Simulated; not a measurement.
# SnB2O6Mg, r2SCAN: a self-consistent calculation at fixed positions

Program: an electronic-structure code (development build), plane waves with its own PAW datasets. The cell is strained, with displaced atoms. It was generated, and needn't be a real material.

## Input

Lengths are in Å, energies in eV and positions fractional. Keys for the starting density, mixing and convergence are left out.

```yaml
crystal:
  lattice:
    - [2.374739, 4.058536, 0.010785]
    - [-2.382874, 4.063232, 0.042719]
    - [-2.413926, 1.388633, 5.12015]
  atoms:
    - { symbol: Sn, position: [0.499437, 0.006499, 0.500075] }
    - { symbol: B, position: [0.272174, 0.45393, 0.813809] }
    - { symbol: B, position: [0.729854, 0.544858, 0.187319] }
    - { symbol: O, position: [0.52752, 0.241576, 0.736242] }
    - { symbol: O, position: [0.235938, 0.7891, 0.732124] }
    - { symbol: O, position: [0.975888, 0.502112, 0.731345] }
    - { symbol: O, position: [0.472743, 0.764123, 0.263313] }
    - { symbol: O, position: [0.763428, 0.212833, 0.264459] }
    - { symbol: O, position: [0.018242, 0.510645, 0.264928] }
    - { symbol: Mg, position: [0.00088, 0.003305, 0.001758] }
kpoints:
  mp_grid: { grid: [5, 5, 4], shift: [0.0, 0.0, 0.0] }
magnetization:
  spin_polarized: false
scf:
  occupations: { method: fermi_dirac }
  lower_state_search: "off"
hamiltonian:
  pseudopotentials: { kind: paw }
  xc: r2scan
basis:
  ecutwfc: 500
```

## Result

- Free energy: -11695.6052 eV per cell, -1169.5605 eV per atom (its zero depends on the PAW datasets)
- Energy extrapolated to zero smearing: -11695.6052 eV per cell
- Valence electrons: 66
- k-points at the start of the run: 51
- Spin: not polarised

Electrons near each atom are the smooth valence density's integral over a sphere (radii in Å: Sn 1.40, B 1.15, O 0.95, Mg 1.40). The spheres may overlap, only waves up to 11 Å⁻¹ are summed, and the values aren't ionic charges.

| Atom | Electrons |
|---|---|
| Sn 1 | 12.26 |
| B 2 | 5.57 |
| B 3 | 5.58 |
| O 4 | 5.93 |
| O 5 | 5.93 |
| O 6 | 5.95 |
| O 7 | 5.92 |
| O 8 | 5.94 |
| O 9 | 5.95 |
| Mg 10 | 9.28 |

Long-wave Fourier components of the smooth valence density, as the integral over the cell of the density times exp(-iG·r), in electrons:

| h k l | d, Å | Re | Im |
|---|---|---|---|
| 0 0 1 | 5.095 | -4.19 | -0.12 |
| 0 1 1 | 3.986 | -0.75 | -0.11 |
| 1 0 0 | 3.957 | -1.20 | 0.12 |
| 1 1 0 | 3.912 | -1.11 | 0.30 |
| 1 0 -1 | 3.621 | 6.74 | 0.17 |
| 1 1 1 | 3.605 | 7.03 | -0.46 |
| 0 1 0 | 3.591 | 7.01 | -0.16 |
| 0 1 2 | 2.823 | 22.4 | -0.73 |
| 1 0 1 | 2.789 | 21.8 | -0.06 |
| 1 1 -1 | 2.765 | 21.8 | -0.50 |
| 0 0 2 | 2.547 | -11.6 | -0.53 |
| 1 1 2 | 2.458 | -1.09 | -0.18 |
| 1 0 -2 | 2.457 | -0.65 | 0.07 |
| 0 1 -1 | 2.431 | -0.94 | 0.20 |

This state isn't known to be the ground state.
